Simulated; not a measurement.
# Na4Ag2Sb2, a composed functional: a self-consistent calculation at fixed positions

Program: an electronic-structure code (development build), plane waves with its own PAW datasets. The cell is strained, with displaced atoms. It was generated, and needn't be a real material.

## Input

Lengths are in Å, energies in eV and positions fractional. Keys for the starting density, mixing and convergence are left out.

```yaml
crystal:
  lattice:
    - [4.721572, 4.012836, -0.023046]
    - [4.676824, -3.960223, -0.022707]
    - [0.028425, 0.000248, -5.799156]
  atoms:
    - { symbol: Na, position: [0.682563, 0.967829, 0.778445] }
    - { symbol: Na, position: [0.291418, 0.069158, 0.288375] }
    - { symbol: Na, position: [0.94858, 0.689364, 0.2549] }
    - { symbol: Na, position: [0.0296, 0.329777, 0.736561] }
    - { symbol: Ag, position: [0.474931, 0.426278, 0.986007] }
    - { symbol: Ag, position: [0.459681, 0.473087, 0.461831] }
    - { symbol: Sb, position: [0.241828, 0.762149, 0.773379] }
    - { symbol: Sb, position: [0.820917, 0.198397, 0.218922] }
kpoints:
  mp_grid: { grid: [3, 3, 3], shift: [0.5, 0.5, 0.0] }
magnetization:
  spin_polarized: false
scf:
  occupations: { method: fermi_dirac }
  lower_state_search: "off"
hamiltonian:
  pseudopotentials: { kind: paw }
  xc: { exchange: slater, correlation: vwn5 }
basis:
  ecutwfc: 420
```

## Result

- Free energy: -33458.9818 eV per cell, -4182.3727 eV per atom (its zero depends on the PAW datasets)
- Energy extrapolated to zero smearing: -33458.9783 eV per cell
- Valence electrons: 104
- k-points at the start of the run: 14
- Spin: not polarised

Electrons near each atom are the smooth valence density's integral over a sphere (radii in Å: Na 1.40, Ag 1.40, Sb 1.40). The spheres may overlap, only waves up to 11 Å⁻¹ are summed, and the values aren't ionic charges.

| Atom | Electrons |
|---|---|
| Na 1 | 8.25 |
| Na 2 | 8.27 |
| Na 3 | 8.24 |
| Na 4 | 8.25 |
| Ag 5 | 18.11 |
| Ag 6 | 18.03 |
| Sb 7 | 13.18 |
| Sb 8 | 13.18 |

Long-wave Fourier components of the smooth valence density, as the integral over the cell of the density times exp(-iG·r), in electrons:

| h k l | d, Å | Re | Im |
|---|---|---|---|
| 1 0 0 | 6.114 | -16.8 | -7.57 |
| 0 1 0 | 6.046 | -18.5 | -11.2 |
| 0 0 1 | 5.799 | 3.39 | -2.36 |
| 1 1 0 | 4.699 | 31.9 | 14.3 |
| 1 0 1 | 4.221 | 9.95 | 1.69 |
| 0 1 1 | 4.198 | -10.8 | -3.84 |
| 1 0 -1 | 4.194 | -11.0 | 7.58 |
| 0 1 -1 | 4.172 | 14.5 | -2.91 |
| 1 -1 0 | 3.986 | 7.26 | 2.63 |
| 1 1 1 | 3.668 | 2.88 | 3.44 |
| 1 1 -1 | 3.633 | 3.63 | 6.40 |
| 1 -1 1 | 3.285 | -21.5 | -10.6 |
| 1 -1 -1 | 3.285 | 14.8 | 7.60 |
| 2 0 0 | 3.057 | 10.2 | 16.2 |

This state isn't known to be the ground state.
